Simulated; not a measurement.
# Bi2Li2O8, a composed functional: a self-consistent calculation at fixed positions

Program: an electronic-structure code (development build), plane waves with its own PAW datasets. The cell is a known structure type with other elements put in, at an estimated volume. It was generated, and needn't be a real material.

## Input

Lengths are in Å, energies in eV and positions fractional. Keys for the starting density, mixing and convergence are left out.

```yaml
crystal:
  lattice:
    - [0.0, 5.053494, 0.0]
    - [5.053494, 0.0, 0.0]
    - [2.526747, 2.526747, -5.395255]
  atoms:
    - { symbol: Bi, position: [0.0, 0.0, 0.0] }
    - { symbol: Bi, position: [0.75, 0.25, 0.5] }
    - { symbol: Li, position: [0.5, 0.5, 0.0] }
    - { symbol: Li, position: [0.25, 0.75, 0.5] }
    - { symbol: O, position: [0.323, 0.397, 0.658] }
    - { symbol: O, position: [0.147, 0.269, 0.158] }
    - { symbol: O, position: [0.019, 0.945, 0.658] }
    - { symbol: O, position: [0.695, 0.573, 0.158] }
    - { symbol: O, position: [0.427, 0.853, 0.842] }
    - { symbol: O, position: [0.603, 0.981, 0.342] }
    - { symbol: O, position: [0.731, 0.305, 0.842] }
    - { symbol: O, position: [0.055, 0.677, 0.342] }
kpoints:
  mp_grid: { grid: [4, 4, 4], shift: [0.0, 0.0, 0.0] }
magnetization:
  spin_polarized: false
scf:
  occupations: { method: fermi_dirac, width: 0.0137 }
  lower_state_search: "off"
hamiltonian:
  pseudopotentials: { kind: paw }
  xc: { exchange: { slater: 0.52, pbe: 0.48 }, correlation: pbe }
basis:
  ecutwfc: 420
```

## Result

- Free energy: -29212.5711 eV per cell, -2434.3809 eV per atom (its zero depends on the PAW datasets)
- Energy extrapolated to zero smearing: -29212.5664 eV per cell
- Valence electrons: 84
- k-points at the start of the run: 14
- Spin: not polarised

Electrons near each atom are the smooth valence density's integral over a sphere (radii in Å: Bi 1.40, Li 1.40, O 0.95). The spheres may overlap, only waves up to 11 Å⁻¹ are summed, and the values aren't ionic charges.

| Atom | Electrons |
|---|---|
| Bi 1 | 12.74 |
| Bi 2 | 12.74 |
| Li 3 | 4.92 |
| Li 4 | 4.92 |
| O 5 | 5.44 |
| O 6 | 5.44 |
| O 7 | 5.44 |
| O 8 | 5.44 |
| O 9 | 5.44 |
| O 10 | 5.44 |
| O 11 | 5.44 |
| O 12 | 5.44 |

Long-wave Fourier components of the smooth valence density, as its integral over the cell times exp(-iG·r), in electrons:

| h k l | d, Å | Re | Im |
|---|---|---|---|
| 0 1 0 | 4.577 | 8.11 | -8.11 |
| 0 1 1 | 4.577 | 8.11 | 8.11 |
| 1 0 0 | 4.577 | 8.11 | 8.11 |
| 1 0 1 | 4.577 | 8.11 | -8.11 |
| 1 1 0 | 2.979 | 17.6 | 0.00 |
| 1 1 2 | 2.979 | 17.6 | 0.00 |
| 1 -1 1 | 2.979 | 17.6 | 0.00 |
| 1 -1 -1 | 2.979 | 17.6 | 0.00 |
| 0 1 2 | 2.930 | -0.92 | 0.92 |
| 0 1 -1 | 2.930 | -0.92 | -0.92 |
| 1 0 2 | 2.930 | -0.92 | -0.92 |
| 1 0 -1 | 2.930 | -0.92 | 0.92 |
| 0 0 2 | 2.698 | 4.31 | 0.00 |
| 0 2 1 | 2.527 | -3.41 | 0.00 |

This state isn't known to be the ground state.
